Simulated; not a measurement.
# V3Pt, r2SCAN: a self-consistent calculation at fixed positions

Program: an electronic-structure code (development build), plane waves with its own PAW datasets. The cell is a crystal's, with a point defect. It was generated, and needn't be a real material.

## Input

Lengths are in Å, energies in eV and positions fractional. Keys for the starting density, mixing and convergence are left out.

```yaml
crystal:
  lattice:
    - [3.744688, 0.017618, 0.017344]
    - [0.017618, 3.793181, 0.004987]
    - [0.017344, 0.004987, 3.766568]
  atoms:
    - { symbol: V, position: [0.96686, 0.503055, 0.455164] }
    - { symbol: V, position: [0.546704, 0.042687, 0.44332] }
    - { symbol: V, position: [0.496238, 0.505357, 0.969361] }
    - { symbol: Pt, position: [0.023792, 0.049883, 0.050016] }
kpoints:
  mp_grid: { grid: [5, 5, 5], shift: [0.0, 0.5, 0.5] }
magnetization:
  spin_polarized: false
scf:
  occupations: { method: fermi_dirac }
  lower_state_search: "off"
hamiltonian:
  pseudopotentials: { kind: paw }
  xc: r2scan
basis:
  ecutwfc: 500
```

## Result

- Free energy: -21287.5688 eV per cell, -5321.8922 eV per atom (its zero depends on the PAW datasets)
- Energy extrapolated to zero smearing: -21287.4738 eV per cell
- Valence electrons: 57
- k-points at the start of the run: 63
- Spin: not polarised

Electrons near each atom are the smooth valence density's integral over a sphere (radii in Å: V 1.40, Pt 1.40). The spheres may overlap, only waves up to 11 Å⁻¹ are summed, and the values aren't ionic charges.

| Atom | Electrons |
|---|---|
| V 1 | 12.80 |
| V 2 | 12.84 |
| V 3 | 12.58 |
| Pt 4 | 17.61 |

Long-wave Fourier components of the smooth valence density, as its integral over the cell times exp(-iG·r), in electrons:

| h k l | d, Å | Re | Im |
|---|---|---|---|
| 0 1 0 | 3.793 | 2.29 | -6.10 |
| 0 0 1 | 3.766 | 3.41 | -8.25 |
| 1 0 0 | 3.744 | 3.29 | 2.69 |
| 1 1 0 | 2.677 | 2.37 | -1.79 |
| 0 1 1 | 2.676 | 0.08 | -5.58 |
| 0 1 -1 | 2.669 | 3.37 | 3.94 |
| 1 0 1 | 2.668 | 2.10 | -9.12 |
| 1 -1 0 | 2.652 | 2.06 | 0.44 |
| 1 0 -1 | 2.643 | 0.46 | -1.23 |
| 1 1 1 | 2.191 | 23.1 | -2.45 |
| 1 1 -1 | 2.174 | 23.2 | -7.80 |
| 1 -1 1 | 2.174 | 24.5 | 5.53 |
| 1 -1 -1 | 2.164 | 24.5 | -0.14 |
| 0 2 0 | 1.897 | 19.7 | -6.58 |

This state isn't known to be the ground state.
